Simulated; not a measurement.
# Rb3Au3Sb2, LDA with spin-orbit coupling: a self-consistent calculation at fixed positions

Program: an electronic-structure code (development build), plane waves with its own PAW datasets. The cell is strained, with displaced atoms. It was generated, and needn't be a real material.

## Input

Lengths are in Å, energies in eV and positions fractional. Keys for the starting density, mixing and convergence are left out.

```yaml
crystal:
  lattice:
    - [3.21406, 5.625315, -0.012417]
    - [-3.252469, 5.64749, 0.020521]
    - [-3.276627, 1.895135, 7.303621]
  atoms:
    - { symbol: Rb, position: [0.516419, 0.97186, 0.510911] }
    - { symbol: Rb, position: [0.079035, 0.829561, 0.232003] }
    - { symbol: Rb, position: [0.892607, 0.185265, 0.749089] }
    - { symbol: Au, position: [0.506203, 0.490151, 0.992023] }
    - { symbol: Au, position: [0.014218, 0.492114, 0.003026] }
    - { symbol: Au, position: [0.516337, 0.011892, 0.987169] }
    - { symbol: Sb, position: [0.258539, 0.483469, 0.751611] }
    - { symbol: Sb, position: [0.733706, 0.504737, 0.253649] }
kpoints:
  mp_grid: { grid: [4, 4, 3], shift: [0.5, 0.5, 0.0] }
magnetization:
  noncollinear: true
  spin_orbit: true
scf:
  occupations: { method: fermi_dirac, width: 0.028 }
hamiltonian:
  pseudopotentials: { kind: paw_fr }
  xc: lda
basis:
  ecutwfc: 420
```

## Result

- Free energy: -60895.8472 eV per cell, -7611.9809 eV per atom (its zero depends on the PAW datasets)
- Energy extrapolated to zero smearing: -60895.8472 eV per cell
- Valence electrons: 114
- k-points at the start of the run: 24
- Spin: spinor wavefunctions, with every site's spin moment under 0.01 μB

Electrons near each atom are the smooth valence density's integral over a sphere (radii in Å: Rb 1.40, Au 1.40, Sb 1.40). The spheres may overlap, only waves up to 11 Å⁻¹ are summed, and the values aren't ionic charges.

| Atom | Electrons |
|---|---|
| Rb 1 | 7.42 |
| Rb 2 | 7.46 |
| Rb 3 | 7.46 |
| Au 4 | 17.86 |
| Au 5 | 17.82 |
| Au 6 | 17.93 |
| Sb 7 | 13.40 |
| Sb 8 | 13.23 |

Long-wave Fourier components of the smooth valence density, as its integral over the cell times exp(-iG·r), in electrons:

| h k l | d, Å | Re | Im |
|---|---|---|---|
| 0 0 1 | 7.285 | 45.3 | 2.49 |
| 0 1 1 | 5.460 | -8.57 | -2.74 |
| 1 1 0 | 5.456 | -10.8 | 3.89 |
| 1 0 0 | 5.407 | -13.6 | 2.51 |
| 1 1 1 | 5.012 | -26.6 | 3.30 |
| 1 0 -1 | 4.995 | -25.6 | 2.24 |
| 0 1 0 | 4.982 | -28.0 | -2.96 |
| 0 1 2 | 3.938 | 9.18 | -1.21 |
| 1 1 -1 | 3.921 | 8.10 | 6.09 |
| 1 0 1 | 3.893 | 7.04 | -2.95 |
| 0 0 2 | 3.643 | 14.7 | 1.82 |
| 1 0 -2 | 3.458 | -22.9 | 4.74 |
| 1 1 2 | 3.457 | -25.5 | 1.88 |
| 0 1 -1 | 3.436 | -27.3 | -3.41 |

This state isn't known to be the ground state.
